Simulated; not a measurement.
# Sr2F2Zn2P2, PBE: a self-consistent calculation at fixed positions

Program: an electronic-structure code (development build), plane waves with its own PAW datasets. The cell is strained, with displaced atoms. It was generated, and needn't be a real material.

## Input

Lengths are in Å, energies in eV and positions fractional. Keys for the starting density, mixing and convergence are left out.

```yaml
crystal:
  lattice:
    - [4.061231, -0.022879, 0.160187]
    - [-0.022879, 4.088244, 0.007676]
    - [0.358053, 0.017157, 8.865412]
  atoms:
    - { symbol: Sr, position: [0.256882, 0.24855, 0.340678] }
    - { symbol: Sr, position: [0.761194, 0.772343, 0.666739] }
    - { symbol: F, position: [0.235952, 0.753918, 0.491888] }
    - { symbol: F, position: [0.748605, 0.267168, 0.518459] }
    - { symbol: Zn, position: [0.269709, 0.739855, 0.021042] }
    - { symbol: Zn, position: [0.740889, 0.270936, 0.009692] }
    - { symbol: P, position: [0.756199, 0.744745, 0.175695] }
    - { symbol: P, position: [0.231484, 0.225344, 0.83749] }
kpoints:
  mp_grid: { grid: [5, 5, 2], shift: [0.5, 0.0, 0.0] }
magnetization:
  spin_polarized: false
scf:
  occupations: { method: gaussian, width: 0.1071 }
  lower_state_search: "off"
hamiltonian:
  pseudopotentials: { kind: paw }
  xc: pbe
basis:
  ecutwfc: 420
```

## Result

- Free energy: -16863.9420 eV per cell, -2107.9928 eV per atom (its zero depends on the PAW datasets)
- Energy extrapolated to zero smearing: -16863.9420 eV per cell
- Valence electrons: 68
- k-points at the start of the run: 26
- Spin: not polarised

Electrons near each atom are the smooth valence density's integral over a sphere (radii in Å: Sr 1.40, F 0.96, Zn 1.40, P 1.39). The spheres may overlap, only waves up to 11 Å⁻¹ are summed, and the values aren't ionic charges.

| Atom | Electrons |
|---|---|
| Sr 1 | 8.05 |
| Sr 2 | 8.06 |
| F 3 | 6.73 |
| F 4 | 6.72 |
| Zn 5 | 11.32 |
| Zn 6 | 11.33 |
| P 7 | 4.60 |
| P 8 | 4.51 |

Long-wave Fourier components of the smooth valence density, as its integral over the cell times exp(-iG·r), in electrons:

| h k l | d, Å | Re | Im |
|---|---|---|---|
| 0 0 1 | 8.844 | 4.18 | -1.69 |
| 0 0 2 | 4.422 | 22.4 | -4.02 |
| 0 1 0 | 4.088 | -1.11 | 0.08 |
| 1 0 0 | 4.051 | -0.65 | 0.09 |
| 1 0 1 | 3.800 | -8.91 | 1.08 |
| 0 1 1 | 3.717 | -5.01 | 1.18 |
| 0 1 -1 | 3.704 | 1.91 | -1.18 |
| 1 0 -1 | 3.577 | 4.74 | -0.70 |
| 1 0 2 | 3.113 | 11.4 | -0.44 |
| 0 1 2 | 3.009 | 8.16 | -0.46 |
| 0 1 -2 | 2.995 | -13.1 | -0.87 |
| 0 0 3 | 2.948 | 10.9 | -3.90 |
| 1 -1 0 | 2.894 | -14.8 | -1.38 |
| 1 0 -2 | 2.875 | -12.4 | -0.49 |

This state isn't known to be the ground state.
